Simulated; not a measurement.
# Si2HoRu2, PBE: a self-consistent calculation at fixed positions

Program: an electronic-structure code (development build), plane waves with its own PAW datasets. The cell is a known structure type with other elements put in, at an estimated volume. It was generated, and needn't be a real material.

## Input

Lengths are in Å, energies in eV and positions fractional. Keys for the starting density, mixing and convergence are left out.

```yaml
crystal:
  lattice:
    - [0.0, 4.14890963, 0.0]
    - [4.14890963, 0.0, 0.0]
    - [2.07445532, 2.07445532, -4.83682667]
  atoms:
    - { symbol: Si, position: [0.375, 0.375, 0.25] }
    - { symbol: Si, position: [0.625, 0.625, 0.75] }
    - { symbol: Ho, position: [0.0, 0.0, 0.0], spin: 4.0 }
    - { symbol: Ru, position: [0.75, 0.25, 0.5], spin: 2.0 }
    - { symbol: Ru, position: [0.25, 0.75, 0.5], spin: 2.0 }
kpoints:
  mp_grid: { grid: [5, 5, 4], shift: [0.0, 0.0, 0.0] }
magnetization:
  spin_polarized: true
scf:
  occupations: { method: fermi_dirac }
hamiltonian:
  pseudopotentials: { kind: paw }
  xc: pbe
basis:
  ecutwfc: 420
```

## Result

- Free energy: -24352.5214 eV per cell, -4870.5043 eV per atom (its zero depends on the PAW datasets)
- Energy extrapolated to zero smearing: -24352.4375 eV per cell
- Valence electrons: 61
- k-points at the start of the run: 51 (the crystal's symmetry wasn't imposed)
- Spin: collinear
- Total spin moment of the cell: about 3.8 μB

Electrons near each atom are the smooth valence density's integral over a sphere (radii in Å: Si 1.40, Ho 1.40, Ru 1.40). The spheres may overlap, only waves up to 11 Å⁻¹ are summed, and the values aren't ionic charges. The spin moments are the program's own, from other spheres that don't overlap.

| Atom | Electrons | Spin moment, μB |
|---|---|---|
| Si 1 | 3.96 | 0.00 |
| Si 2 | 3.96 | 0.00 |
| Ho 3 | 18.83 | 3.67 |
| Ru 4 | 15.42 | 0.02 |
| Ru 5 | 15.42 | 0.02 |

Long-wave Fourier components of the smooth valence density, as its integral over the cell times exp(-iG·r), in electrons:

| h k l | d, Å | Re | Im |
|---|---|---|---|
| 0 0 1 | 4.837 | -8.99 | 0.00 |
| 0 1 1 | 3.813 | 12.9 | 0.00 |
| 1 0 1 | 3.813 | 12.9 | 0.00 |
| 0 1 0 | 3.813 | 12.9 | 0.00 |
| 1 0 0 | 3.813 | 12.9 | 0.00 |
| 1 -1 0 | 2.934 | -3.64 | 0.00 |
| 1 1 1 | 2.934 | -3.64 | 0.00 |
| 0 1 2 | 2.546 | 12.8 | 0.00 |
| 1 0 2 | 2.546 | 12.8 | 0.00 |
| 0 1 -1 | 2.546 | 12.8 | 0.00 |
| 1 0 -1 | 2.546 | 12.8 | 0.00 |
| 1 1 2 | 2.508 | 27.7 | 0.00 |
| 1 -1 1 | 2.508 | 27.7 | 0.00 |
| 1 -1 -1 | 2.508 | 27.7 | 0.00 |

This state isn't known to be the ground state. An open f shell has many self-consistent states, and a run often ends in a higher one.
